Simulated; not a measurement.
# As2CaZn2, r2SCAN0: a self-consistent calculation at fixed positions

Program: an electronic-structure code (development build), plane waves with its own PAW datasets. The cell is strained, with displaced atoms. It was generated, and needn't be a real material.

## Input

Lengths are in Å, energies in eV and positions fractional. Keys for the starting density, mixing and convergence are left out.

```yaml
crystal:
  lattice:
    - [3.959778, -0.01624, -0.004631]
    - [-1.993953, 3.461925, 0.074764]
    - [-0.007799, 0.140902, 7.053514]
  atoms:
    - { symbol: As, position: [0.306648, 0.639223, 0.277095] }
    - { symbol: As, position: [0.674355, 0.281129, 0.74121] }
    - { symbol: Ca, position: [0.002258, 0.031431, 0.99599] }
    - { symbol: Zn, position: [0.333043, 0.628942, 0.64405] }
    - { symbol: Zn, position: [0.679709, 0.362712, 0.356555] }
kpoints:
  mp_grid: { grid: [3, 3, 2], shift: [0, 0, 0] }
magnetization:
  spin_polarized: false
scf:
  occupations: { method: gaussian, width: 0.2477 }
hamiltonian:
  pseudopotentials: { kind: paw }
  xc: r2scan0
basis:
  ecutwfc: 500
```

## Result

The hybrid ran on the mesh above. Its free energy and density were then corrected to a 5×5×3 mesh, by adding the change that an r2SCAN run showed between the two meshes.

- Free energy: -18200.8989 eV per cell, -3640.1798 eV per atom (its zero depends on the PAW datasets)
- Valence electrons: 64
- k-points at the start of the run: 10
- Spin: not polarised

Electrons near each atom are the smooth valence density's integral over a sphere (radii in Å: As 1.40, Ca 1.40, Zn 1.40). The spheres may overlap, only waves up to 11 Å⁻¹ are summed, and the values aren't ionic charges.

| Atom | Electrons |
|---|---|
| As 1 | 14.50 |
| As 2 | 14.45 |
| Ca 3 | 8.47 |
| Zn 4 | 11.50 |
| Zn 5 | 11.57 |

Long-wave Fourier components of the smooth valence density, as the integral over the cell of the density times exp(-iG·r), in electrons:

| h k l | d, Å | Re | Im |
|---|---|---|---|
| 0 0 1 | 7.049 | -8.17 | 0.43 |
| 0 0 2 | 3.525 | -19.7 | 2.85 |
| 0 1 0 | 3.452 | -15.3 | -3.95 |
| 1 -1 0 | 3.447 | -14.3 | 4.31 |
| 1 0 0 | 3.423 | -11.1 | -0.29 |
| 0 1 1 | 3.151 | 22.3 | 2.70 |
| 1 -1 -1 | 3.124 | 7.99 | 1.75 |
| 1 0 1 | 3.102 | 4.64 | -0.68 |
| 1 -1 1 | 3.070 | 13.1 | -2.40 |
| 1 0 -1 | 3.057 | 18.1 | 2.35 |
| 0 1 -1 | 3.051 | 5.93 | -6.08 |
| 0 1 2 | 2.518 | 22.0 | 0.14 |
| 1 -1 -2 | 2.492 | 6.23 | 0.34 |
| 1 0 2 | 2.478 | 3.75 | 0.10 |

This state isn't known to be the ground state.
